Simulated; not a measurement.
# O12Ba4Mo2V2, PBE +U: a self-consistent calculation at fixed positions

Program: an electronic-structure code (development build), plane waves with its own PAW datasets. The cell is a known structure type with other elements put in, at an estimated volume. It was generated, and needn't be a real material.

## Input

Lengths are in Å, energies in eV and positions fractional. Keys for the starting density, mixing and convergence are left out.

```yaml
crystal:
  lattice:
    - [4.08256651, 4.08256651, 8.16513303]
    - [-4.08256651, 4.08256651, 0.0]
    - [4.08256651, 4.08256651, 0.0]
  atoms:
    - { symbol: O, position: [0.0, 0.7386, 0.2614], spin: 0.0 }
    - { symbol: O, position: [0.5, 0.2386, 0.2614], spin: 0.0 }
    - { symbol: O, position: [0.0, 0.2614, 0.2614], spin: 0.0 }
    - { symbol: O, position: [0.5, 0.7614, 0.2614], spin: 0.0 }
    - { symbol: O, position: [0.0, 0.2614, 0.7386], spin: 0.0 }
    - { symbol: O, position: [0.5, 0.7614, 0.7386], spin: 0.0 }
    - { symbol: O, position: [0.0, 0.7386, 0.7386], spin: 0.0 }
    - { symbol: O, position: [0.5, 0.2386, 0.7386], spin: 0.0 }
    - { symbol: O, position: [0.2614, 0.0, 0.7386], spin: 0.0 }
    - { symbol: O, position: [0.7614, 0.5, 0.7386], spin: 0.0 }
    - { symbol: O, position: [0.2386, 0.5, 0.2614], spin: 0.0 }
    - { symbol: O, position: [0.7386, 0.0, 0.2614], spin: 0.0 }
    - { symbol: Ba, position: [0.25, 0.0, 0.25], spin: 0.0 }
    - { symbol: Ba, position: [0.75, 0.5, 0.25], spin: 0.0 }
    - { symbol: Ba, position: [0.25, 0.5, 0.75], spin: 0.0 }
    - { symbol: Ba, position: [0.75, 0.0, 0.75], spin: 0.0 }
    - { symbol: Mo, position: [0.0, 0.5, 0.5], spin: 2.0 }
    - { symbol: Mo, position: [0.5, 0.0, 0.5], spin: -2.0 }
    - { symbol: V, position: [0.0, 0.0, 0.0], spin: 2.0 }
    - { symbol: V, position: [0.5, 0.5, 0.0], spin: -2.0 }
kpoints:
  mp_grid: { grid: [3, 3, 4], shift: [0.5, 0.5, 0.0] }
magnetization:
  spin_polarized: true
scf:
  occupations: { method: fermi_dirac, width: 0.0808 }
hamiltonian:
  pseudopotentials: { kind: paw }
  xc: pbe
  hubbard:
    projectors: all-electron-ortho-atomic
    sites: [{ species: V, l: d, u: 6.97, j: 0.52 }]
basis:
  ecutwfc: 420
```

## Result

- Free energy: -46359.2555 eV per cell, -2317.9628 eV per atom (its zero depends on the PAW datasets)
- Energy extrapolated to zero smearing: -46359.2555 eV per cell
- Valence electrons: 166
- k-points at the start of the run: 14
- Spin: collinear
- Total spin moment of the cell: about 0.0 μB

Electrons near each atom are the smooth valence density's integral over a sphere (radii in Å: O 0.95, Ba 1.40, Mo 1.40, V 1.40). The spheres may overlap, only waves up to 11 Å⁻¹ are summed, and the values aren't ionic charges. The spin moments are the program's own, from other spheres that don't overlap.

| Atom | Electrons | Spin moment, μB |
|---|---|---|
| O 1 | 5.72 | -0.01 |
| O 2 | 5.72 | 0.01 |
| O 3 | 5.72 | -0.01 |
| O 4 | 5.72 | 0.01 |
| O 5 | 5.72 | -0.01 |
| O 6 | 5.72 | 0.01 |
| O 7 | 5.72 | -0.01 |
| O 8 | 5.72 | 0.01 |
| O 9 | 5.72 | -0.03 |
| O 10 | 5.72 | 0.03 |
| O 11 | 5.72 | 0.03 |
| O 12 | 5.72 | -0.03 |
| Ba 13 | 7.40 | 0.00 |
| Ba 14 | 7.40 | 0.00 |
| Ba 15 | 7.40 | 0.00 |
| Ba 16 | 7.40 | 0.00 |
| Mo 17 | 13.53 | 0.02 |
| Mo 18 | 13.53 | -0.02 |
| V 19 | 12.23 | 2.19 |
| V 20 | 12.23 | -2.19 |

Long-wave Fourier components of the smooth valence density, as its integral over the cell times exp(-iG·r), in electrons:

| h k l | d, Å | Re | Im |
|---|---|---|---|
| 0 0 1 | 4.714 | -4.55 | 0.00 |
| 1 1 0 | 4.714 | -4.55 | 0.00 |
| 1 -1 0 | 4.714 | -4.55 | 0.00 |
| 2 0 1 | 4.714 | -4.55 | 0.00 |
| 2 0 0 | 4.083 | 38.6 | 0.00 |
| 1 1 1 | 4.083 | 38.6 | 0.00 |
| 1 -1 1 | 4.083 | 38.6 | 0.00 |
| 1 1 -1 | 2.887 | 26.1 | 0.00 |
| 1 -1 -1 | 2.887 | 26.1 | 0.00 |
| 3 1 1 | 2.887 | 26.1 | 0.00 |
| 3 -1 1 | 2.887 | 26.1 | 0.00 |
| 0 2 0 | 2.887 | 26.1 | 0.00 |
| 2 0 2 | 2.887 | 26.1 | 0.00 |
| 2 0 -1 | 2.462 | 3.56 | 0.00 |

This state isn't known to be the ground state.
